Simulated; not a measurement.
# Ru4O8N, a composed functional: a self-consistent calculation at fixed positions

Program: an electronic-structure code (development build), plane waves with its own PAW datasets. The cell is a crystal's, with a point defect. It was generated, and needn't be a real material.

## Input

Lengths are in Å, energies in eV and positions fractional. Keys for the starting density, mixing and convergence are left out.

```yaml
crystal:
  lattice:
    - [5.02757, 0.042184, 0.055128]
    - [0.042184, 4.988086, -0.023432]
    - [0.055128, -0.023432, 5.030277]
  atoms:
    - { symbol: Ru, position: [0.004006, 0.99488, 0.999207] }
    - { symbol: Ru, position: [0.503023, 0.002036, 0.495345] }
    - { symbol: Ru, position: [0.498163, 0.49814, 0.991965] }
    - { symbol: Ru, position: [0.998725, 0.506316, 0.500571] }
    - { symbol: O, position: [0.347762, 0.355895, 0.340646] }
    - { symbol: O, position: [0.151992, 0.652774, 0.860594] }
    - { symbol: O, position: [0.850285, 0.146112, 0.645331] }
    - { symbol: O, position: [0.64553, 0.846933, 0.148087] }
    - { symbol: O, position: [0.649307, 0.642554, 0.649546] }
    - { symbol: O, position: [0.851659, 0.350271, 0.155571] }
    - { symbol: O, position: [0.145893, 0.846793, 0.35511] }
    - { symbol: O, position: [0.350082, 0.155341, 0.851576] }
    - { symbol: "N", position: [0.54652, 0.439262, 0.498811] }
kpoints:
  mp_grid: { grid: [4, 4, 4], shift: [0.5, 0.5, 0.0] }
magnetization:
  spin_polarized: false
scf:
  occupations: { method: gaussian, width: 0.0316 }
  lower_state_search: "off"
hamiltonian:
  pseudopotentials: { kind: paw }
  xc: { exchange: { rpbe: 0.76, slater: 0.24 }, correlation: pbe }
basis:
  ecutwfc: 420
```

## Result

- Free energy: -28249.9759 eV per cell, -2173.0751 eV per atom (its zero depends on the PAW datasets)
- Energy extrapolated to zero smearing: -28249.9738 eV per cell
- Valence electrons: 117
- k-points at the start of the run: 32
- Spin: not polarised

Electrons near each atom are the smooth valence density's integral over a sphere (radii in Å: Ru 1.40, O 0.95, N 1.02). The spheres may overlap, only waves up to 11 Å⁻¹ are summed, and the values aren't ionic charges.

| Atom | Electrons |
|---|---|
| Ru 1 | 15.32 |
| Ru 2 | 15.40 |
| Ru 3 | 15.52 |
| Ru 4 | 15.49 |
| O 5 | 5.91 |
| O 6 | 5.64 |
| O 7 | 5.60 |
| O 8 | 5.62 |
| O 9 | 5.90 |
| O 10 | 5.61 |
| O 11 | 5.61 |
| O 12 | 5.63 |
| N 13 | 5.55 |

Long-wave Fourier components of the smooth valence density, as its integral over the cell times exp(-iG·r), in electrons:

| h k l | d, Å | Re | Im |
|---|---|---|---|
| 0 0 1 | 5.029 | -3.83 | -0.14 |
| 1 0 0 | 5.026 | -3.78 | 1.00 |
| 0 1 0 | 4.987 | -4.19 | -0.89 |
| 1 0 1 | 3.595 | 2.93 | -2.73 |
| 1 1 0 | 3.571 | 4.01 | 1.51 |
| 0 1 -1 | 3.558 | 2.68 | 1.81 |
| 0 1 1 | 3.524 | 3.14 | 1.01 |
| 1 0 -1 | 3.517 | 2.66 | -2.04 |
| 1 -1 0 | 3.510 | 2.55 | -3.22 |
| 1 1 1 | 2.924 | 26.5 | 0.62 |
| 1 -1 1 | 2.909 | 28.3 | 3.01 |
| 1 1 -1 | 2.900 | 26.5 | -1.22 |
| 1 -1 -1 | 2.849 | 27.0 | 0.86 |
| 0 0 2 | 2.515 | 25.5 | 1.37 |

This state isn't known to be the ground state.
